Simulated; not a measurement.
# Ge8O15, r2SCAN: a self-consistent calculation at fixed positions

Program: an electronic-structure code (development build), plane waves with its own PAW datasets. The cell is a crystal's, with a point defect. It was generated, and needn't be a real material.

## Input

Lengths are in Å, energies in eV and positions fractional. Keys for the starting density, mixing and convergence are left out.

```yaml
crystal:
  lattice:
    - [4.3728246, 4.3728246, 0.0]
    - [-4.3728246, 4.3728246, 0.0]
    - [0.0, 0.0, 5.77212848]
  atoms:
    - { symbol: Ge, position: [0.0, 0.006441299, 0.008215943], spin: 0.3333 }
    - { symbol: Ge, position: [0.0, 0.006441299, 0.491784057], spin: 0.3333 }
    - { symbol: Ge, position: [0.5, 0.5, 0.0] }
    - { symbol: Ge, position: [0.5, 0.5, 0.5] }
    - { symbol: Ge, position: [0.5, 0.0, 0.25] }
    - { symbol: Ge, position: [0.5, 0.0, 0.75] }
    - { symbol: Ge, position: [0.0, 0.5, 0.25] }
    - { symbol: Ge, position: [0.0, 0.48998512, 0.75], spin: 0.3333 }
    - { symbol: O, position: [0.304, 0.0, 0.0] }
    - { symbol: O, position: [0.304, 0.0, 0.5] }
    - { symbol: O, position: [0.804, 0.5, 0.0] }
    - { symbol: O, position: [0.804, 0.5, 0.5] }
    - { symbol: O, position: [0.696, 0.0, 0.0] }
    - { symbol: O, position: [0.696, 0.0, 0.5] }
    - { symbol: O, position: [0.196, 0.5, 0.0] }
    - { symbol: O, position: [0.196, 0.5, 0.5] }
    - { symbol: O, position: [0.5, 0.696, 0.25] }
    - { symbol: O, position: [0.5, 0.696, 0.75] }
    - { symbol: O, position: [0.0, 0.196, 0.25] }
    - { symbol: O, position: [0.0, 0.196, 0.75] }
    - { symbol: O, position: [0.5, 0.304, 0.25] }
    - { symbol: O, position: [0.5, 0.304, 0.75] }
    - { symbol: O, position: [0.0, 0.804, 0.25] }
kpoints:
  mp_grid: { grid: [3, 3, 3], shift: [0.0, 0.0, 0.5] }
magnetization:
  spin_polarized: true
scf:
  occupations: { method: fermi_dirac, width: 0.0272 }
hamiltonian:
  pseudopotentials: { kind: paw }
  xc: r2scan
basis:
  ecutwfc: 500
total_charge: 1
```

## Result

- Free energy: -42962.7084 eV per cell, -1867.9438 eV per atom (its zero depends on the PAW datasets)
- Energy extrapolated to zero smearing: -42962.7065 eV per cell
- Valence electrons: 201
- k-points at the start of the run: 8
- Spin: collinear

Electrons near each atom are the smooth valence density's integral over a sphere (radii in Å: Ge 1.40, O 0.95). The spheres may overlap, only waves up to 11 Å⁻¹ are summed, and the values aren't ionic charges. The spin moments are the program's own, from other spheres that don't overlap.

| Atom | Electrons | Spin moment, μB |
|---|---|---|
| Ge 1 | 14.22 | 0.03 |
| Ge 2 | 14.22 | 0.03 |
| Ge 3 | 14.47 | 0.00 |
| Ge 4 | 14.47 | 0.00 |
| Ge 5 | 14.47 | 0.00 |
| Ge 6 | 14.46 | 0.00 |
| Ge 7 | 14.48 | 0.00 |
| Ge 8 | 14.20 | 0.02 |
| O 9 | 5.85 | 0.03 |
| O 10 | 5.85 | 0.03 |
| O 11 | 5.84 | 0.03 |
| O 12 | 5.84 | 0.03 |
| O 13 | 5.85 | 0.03 |
| O 14 | 5.85 | 0.03 |
| O 15 | 5.84 | 0.03 |
| O 16 | 5.84 | 0.03 |
| O 17 | 5.86 | 0.00 |
| O 18 | 5.86 | 0.00 |
| O 19 | 5.92 | 0.00 |
| O 20 | 5.86 | 0.06 |
| O 21 | 5.86 | 0.02 |
| O 22 | 5.86 | 0.00 |
| O 23 | 5.85 | 0.03 |

Long-wave Fourier components of the smooth valence density, as its integral over the cell times exp(-iG·r), in electrons:

| h k l | d, Å | Re | Im |
|---|---|---|---|
| 0 1 0 | 6.184 | -1.88 | -7.08 |
| 1 0 0 | 6.184 | -5.74 | 0.00 |
| 0 0 1 | 5.772 | 0.00 | -6.86 |
| 1 1 0 | 4.373 | -1.72 | -6.58 |
| 1 -1 0 | 4.373 | -1.72 | 6.58 |
| 0 1 1 | 4.220 | 5.62 | -2.86 |
| 0 1 -1 | 4.220 | -5.62 | 2.86 |
| 1 0 1 | 4.220 | 0.00 | -6.39 |
| 1 0 -1 | 4.220 | 0.00 | 6.39 |
| 1 1 1 | 3.486 | 5.19 | -2.65 |
| 1 1 -1 | 3.486 | -5.19 | 2.65 |
| 1 -1 1 | 3.486 | -5.19 | -2.65 |
| 1 -1 -1 | 3.486 | 5.19 | 2.65 |
| 0 2 0 | 3.092 | 87.9 | -3.25 |

This state isn't known to be the ground state.
